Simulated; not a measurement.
# Tl6Y2, r2SCAN: a self-consistent calculation at fixed positions

Program: an electronic-structure code (development build), plane waves with its own PAW datasets. The cell is strained, with displaced atoms. It was generated, and needn't be a real material.

## Input

Lengths are in Å, energies in eV and positions fractional. Keys for the starting density, mixing and convergence are left out.

```yaml
crystal:
  lattice:
    - [9.396879, -0.071634, -0.062748]
    - [-0.035817, 4.750251, -0.059177]
    - [-0.031374, -0.059177, 4.661538]
  atoms:
    - { symbol: Tl, position: [0.992003, 0.531069, 0.56709] }
    - { symbol: Tl, position: [0.506812, 0.463742, 0.508608] }
    - { symbol: Tl, position: [0.256263, 0.940977, 0.485543] }
    - { symbol: Tl, position: [0.739716, 0.01691, 0.532557] }
    - { symbol: Tl, position: [0.259163, 0.450509, 0.041071] }
    - { symbol: Tl, position: [0.745863, 0.510992, 0.999868] }
    - { symbol: "Y", position: [0.987823, 0.018437, 0.02832] }
    - { symbol: "Y", position: [0.525754, 0.007745, 0.026665] }
kpoints:
  mp_grid: { grid: [2, 4, 4], shift: [0.5, 0.5, 0.5] }
magnetization:
  spin_polarized: false
scf:
  occupations: { method: gaussian, width: 0.044 }
  lower_state_search: "off"
hamiltonian:
  pseudopotentials: { kind: paw }
  xc: r2scan
basis:
  ecutwfc: 500
```

## Result

- Free energy: -76472.5197 eV per cell, -9559.0650 eV per atom (its zero depends on the PAW datasets)
- Energy extrapolated to zero smearing: -76472.5147 eV per cell
- Valence electrons: 100
- k-points at the start of the run: 16
- Spin: not polarised

Electrons near each atom are the smooth valence density's integral over a sphere (radii in Å: Tl 1.40, Y 1.40). The spheres may overlap, only waves up to 11 Å⁻¹ are summed, and the values aren't ionic charges.

| Atom | Electrons |
|---|---|
| Tl 1 | 11.37 |
| Tl 2 | 11.39 |
| Tl 3 | 11.33 |
| Tl 4 | 11.44 |
| Tl 5 | 11.34 |
| Tl 6 | 11.42 |
| Y 7 | 8.79 |
| Y 8 | 8.86 |

Long-wave Fourier components of the smooth valence density, as the integral over the cell of the density times exp(-iG·r), in electrons:

| h k l | d, Å | Re | Im |
|---|---|---|---|
| 1 0 0 | 9.395 | -2.16 | 3.53 |
| 0 1 0 | 4.749 | -4.03 | -1.42 |
| 2 0 0 | 4.698 | -4.57 | -1.03 |
| 0 0 1 | 4.660 | -3.62 | 0.49 |
| 1 -1 0 | 4.265 | -1.21 | -2.45 |
| 1 1 0 | 4.212 | 0.73 | 4.52 |
| 1 0 -1 | 4.198 | 5.98 | -1.87 |
| 1 0 1 | 4.152 | -3.91 | 4.59 |
| 0 1 -1 | 3.369 | -2.94 | -1.63 |
| 2 -1 0 | 3.366 | -3.42 | -0.61 |
| 2 0 -1 | 3.331 | -3.75 | -2.92 |
| 2 1 0 | 3.314 | -4.09 | -3.30 |
| 2 0 1 | 3.286 | -3.64 | 2.53 |
| 0 1 1 | 3.285 | -4.64 | -6.91 |

This state isn't known to be the ground state.
